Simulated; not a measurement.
# Ni4La2, a composed functional +U: a self-consistent calculation at fixed positions

Program: an electronic-structure code (development build), plane waves with its own PAW datasets. The cell is a known structure type with other elements put in, at an estimated volume. It was generated, and needn't be a real material.

## Input

Lengths are in Å, energies in eV and positions fractional. Keys for the starting density, mixing and convergence are left out.

```yaml
crystal:
  lattice:
    - [0.0, 3.833562, 3.833562]
    - [3.833562, 0.0, 3.833562]
    - [3.833562, 3.833562, 0.0]
  atoms:
    - { symbol: Ni, position: [0.625, 0.625, 0.625] }
    - { symbol: Ni, position: [0.125, 0.625, 0.625] }
    - { symbol: Ni, position: [0.625, 0.625, 0.125] }
    - { symbol: Ni, position: [0.625, 0.125, 0.625] }
    - { symbol: La, position: [0.0, 0.0, 0.0] }
    - { symbol: La, position: [0.25, 0.25, 0.25] }
kpoints:
  mp_grid: { grid: [4, 4, 4], shift: [0.0, 0.0, 0.0] }
magnetization:
  spin_polarized: false
scf:
  occupations: { method: methfessel_paxton, width: 0.2998 }
  lower_state_search: "off"
hamiltonian:
  pseudopotentials: { kind: paw }
  xc:
    exchange: { pbe: { weight: 1.0, kappa: 1.297, mu: 0.1245 } }
    correlation: { pbe: { weight: 1.0, beta: 0.0428 } }
  hubbard:
    projectors: all-electron-ortho-atomic
    sites: [{ species: Ni, l: d, u_eff: 6.86 }]
basis:
  ecutwfc: 420
```

## Result

- Free energy: -35553.2983 eV per cell, -5925.5497 eV per atom (its zero depends on the PAW datasets)
- Energy extrapolated to zero smearing: -35553.3026 eV per cell
- Valence electrons: 94
- k-points at the start of the run: 8
- Spin: not polarised

Electrons near each atom are the smooth valence density's integral over a sphere (radii in Å: Ni 1.38, La 1.40). The spheres may overlap, only waves up to 11 Å⁻¹ are summed, and the values aren't ionic charges.

| Atom | Electrons |
|---|---|
| Ni 1 | 17.61 |
| Ni 2 | 17.61 |
| Ni 3 | 17.61 |
| Ni 4 | 17.61 |
| La 5 | 8.24 |
| La 6 | 8.24 |

Eigenvalues of the Hubbard occupation matrices (for one spin):

- Ni 1 3d: 0.89 0.89 0.92 0.93 0.93
- Ni 2 3d: 0.89 0.89 0.92 0.93 0.93
- Ni 3 3d: 0.89 0.89 0.92 0.93 0.93
- Ni 4 3d: 0.89 0.89 0.92 0.93 0.93

Long-wave Fourier components of the smooth valence density, as its integral over the cell times exp(-iG·r), in electrons:

| h k l | d, Å | Re | Im |
|---|---|---|---|
| 0 0 1 | 4.427 | -15.8 | 15.8 |
| 0 1 0 | 4.427 | -15.8 | 15.8 |
| 1 0 0 | 4.427 | -15.8 | 15.8 |
| 1 1 1 | 4.427 | -15.8 | -15.8 |
| 0 1 -1 | 2.711 | 6.53 | 0.00 |
| 1 0 -1 | 2.711 | 6.53 | 0.00 |
| 1 1 2 | 2.711 | 6.53 | 0.00 |
| 1 2 1 | 2.711 | 6.53 | 0.00 |
| 1 -1 0 | 2.711 | 6.53 | 0.00 |
| 2 1 1 | 2.711 | 6.53 | 0.00 |
| 0 1 2 | 2.312 | 18.9 | 18.9 |
| 0 2 1 | 2.312 | 18.9 | 18.9 |
| 1 0 2 | 2.312 | 18.9 | 18.9 |
| 1 1 -1 | 2.312 | 18.9 | -18.9 |

This state isn't known to be the ground state.
